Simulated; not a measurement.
# Pb2F2Cl2, a composed functional: a self-consistent calculation at fixed positions

Program: an electronic-structure code (development build), plane waves with its own PAW datasets. The cell is a slab in vacuum. It was generated, and needn't be a real material.

## Input

Lengths are in Å, energies in eV and positions fractional. Keys for the starting density, mixing and convergence are left out.

```yaml
crystal:
  lattice:
    - [8.111109, 0.0, 0.0]
    - [0.003544, 4.003161, 0.0]
    - [0.0, 0.0, 10.903596]
  atoms:
    - { symbol: Pb, position: [0.248156, 0.002856, 0.065517] }
    - { symbol: Pb, position: [0.815723, 0.501196, 0.030133] }
    - { symbol: F, position: [0.214213, 0.00471, 0.286549] }
    - { symbol: F, position: [0.094859, 0.493851, 0.127725] }
    - { symbol: Cl, position: [0.831869, 0.996924, 0.235139] }
    - { symbol: Cl, position: [0.480206, 0.492498, 0.170761] }
kpoints:
  mp_grid: { grid: [3, 5, 1], shift: [0.0, 0.0, 0.0] }
magnetization:
  spin_polarized: false
scf:
  occupations: { method: gaussian, width: 0.0399 }
  lower_state_search: "off"
hamiltonian:
  pseudopotentials: { kind: paw }
  xc:
    exchange: { pbe: { weight: 1.0, kappa: 0.996, mu: 0.2581 } }
    correlation: pbe
basis:
  ecutwfc: 420
```

## Result

- Free energy: -27763.1025 eV per cell, -4627.1838 eV per atom (its zero depends on the PAW datasets)
- Energy extrapolated to zero smearing: -27763.1025 eV per cell
- Valence electrons: 56
- k-points at the start of the run: 8
- Spin: not polarised

Electrons near each atom are the smooth valence density's integral over a sphere (radii in Å: Pb 1.40, F 0.96, Cl 1.28). The spheres may overlap, only waves up to 11 Å⁻¹ are summed, and the values aren't ionic charges.

| Atom | Electrons |
|---|---|
| Pb 1 | 11.75 |
| Pb 2 | 11.72 |
| F 3 | 6.57 |
| F 4 | 6.64 |
| Cl 5 | 6.03 |
| Cl 6 | 6.09 |

Long-wave Fourier components of the smooth valence density, as its integral over the cell times exp(-iG·r), in electrons:

| h k l | d, Å | Re | Im |
|---|---|---|---|
| 0 0 1 | 10.904 | 31.5 | -32.3 |
| 1 0 0 | 8.111 | 9.07 | -7.03 |
| 1 0 1 | 6.508 | -1.65 | -5.24 |
| 1 0 -1 | 6.508 | 12.9 | 2.94 |
| 0 0 2 | 5.452 | 2.86 | -21.7 |
| 1 0 2 | 4.525 | -1.66 | 1.00 |
| 1 0 -2 | 4.525 | 6.90 | 5.60 |
| 2 0 0 | 4.056 | -17.0 | 3.49 |
| 0 1 0 | 4.003 | 0.03 | -0.65 |
| 2 0 1 | 3.801 | -10.4 | 10.9 |
| 2 0 -1 | 3.801 | -8.95 | -2.91 |
| 0 1 1 | 3.758 | -8.41 | -4.32 |
| 0 1 -1 | 3.758 | -7.43 | 3.73 |
| 0 0 3 | 3.635 | 4.28 | -7.89 |

This state isn't known to be the ground state.
